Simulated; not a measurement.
# Cd6P4, r2SCAN: a self-consistent calculation at fixed positions

Program: an electronic-structure code (development build), plane waves with its own PAW datasets. The cell matches entry 1010127 of the Crystallography Open Database, at 0.977 times its volume per atom.

## Input

Lengths are in Å, energies in eV and positions fractional. Keys for the starting density, mixing and convergence are left out.

```yaml
crystal:
  lattice:
    - [6.012249, 0.0, 0.0]
    - [0.0, 6.012249, 0.0]
    - [0.0, 0.0, 6.012249]
  atoms:
    - { symbol: Cd, position: [0.0, 0.5, 0.5] }
    - { symbol: Cd, position: [0.0, 0.5, 0.0] }
    - { symbol: Cd, position: [0.5, 0.0, 0.5] }
    - { symbol: Cd, position: [0.0, 0.0, 0.5] }
    - { symbol: Cd, position: [0.5, 0.0, 0.0] }
    - { symbol: Cd, position: [0.5, 0.5, 0.0] }
    - { symbol: P, position: [0.25, 0.25, 0.25] }
    - { symbol: P, position: [0.25, 0.75, 0.75] }
    - { symbol: P, position: [0.75, 0.75, 0.25] }
    - { symbol: P, position: [0.75, 0.25, 0.75] }
kpoints:
  mp_grid: { grid: [3, 3, 3], shift: [0.5, 0.5, 0.5] }
magnetization:
  spin_polarized: false
scf:
  occupations: { method: fermi_dirac }
  lower_state_search: "off"
hamiltonian:
  pseudopotentials: { kind: paw }
  xc: r2scan
basis:
  ecutwfc: 500
```

## Result

- Free energy: -52644.7666 eV per cell, -5264.4767 eV per atom (its zero depends on the PAW datasets)
- Energy extrapolated to zero smearing: -52644.7440 eV per cell
- Valence electrons: 140
- k-points at the start of the run: 4
- Spin: not polarised

Electrons near each atom are the smooth valence density's integral over a sphere (radii in Å: Cd 1.40, P 1.39). The spheres may overlap, only waves up to 11 Å⁻¹ are summed, and the values aren't ionic charges.

| Atom | Electrons |
|---|---|
| Cd 1 | 18.85 |
| Cd 2 | 18.85 |
| Cd 3 | 18.85 |
| Cd 4 | 18.85 |
| Cd 5 | 18.85 |
| Cd 6 | 18.85 |
| P 7 | 4.65 |
| P 8 | 4.65 |
| P 9 | 4.65 |
| P 10 | 4.65 |

Long-wave Fourier components of the smooth valence density, as its integral over the cell times exp(-iG·r), in electrons:

| h k l | d, Å | Re | Im |
|---|---|---|---|
| 0 1 1 | 4.251 | -31.9 | 0.00 |
| 0 1 -1 | 4.251 | -31.9 | 0.00 |
| 1 0 1 | 4.251 | -31.9 | 0.00 |
| 1 0 -1 | 4.251 | -31.9 | 0.00 |
| 1 1 0 | 4.251 | -31.9 | 0.00 |
| 1 -1 0 | 4.251 | -31.9 | 0.00 |
| 1 1 1 | 3.471 | 0.00 | 9.64 |
| 1 1 -1 | 3.471 | 0.00 | -9.64 |
| 1 -1 1 | 3.471 | 0.00 | -9.64 |
| 1 -1 -1 | 3.471 | 0.00 | 9.64 |
| 0 0 2 | 3.006 | 73.6 | 0.00 |
| 0 2 0 | 3.006 | 73.6 | 0.00 |
| 2 0 0 | 3.006 | 73.6 | 0.00 |
| 1 1 2 | 2.454 | -23.0 | 0.00 |

This state isn't known to be the ground state.
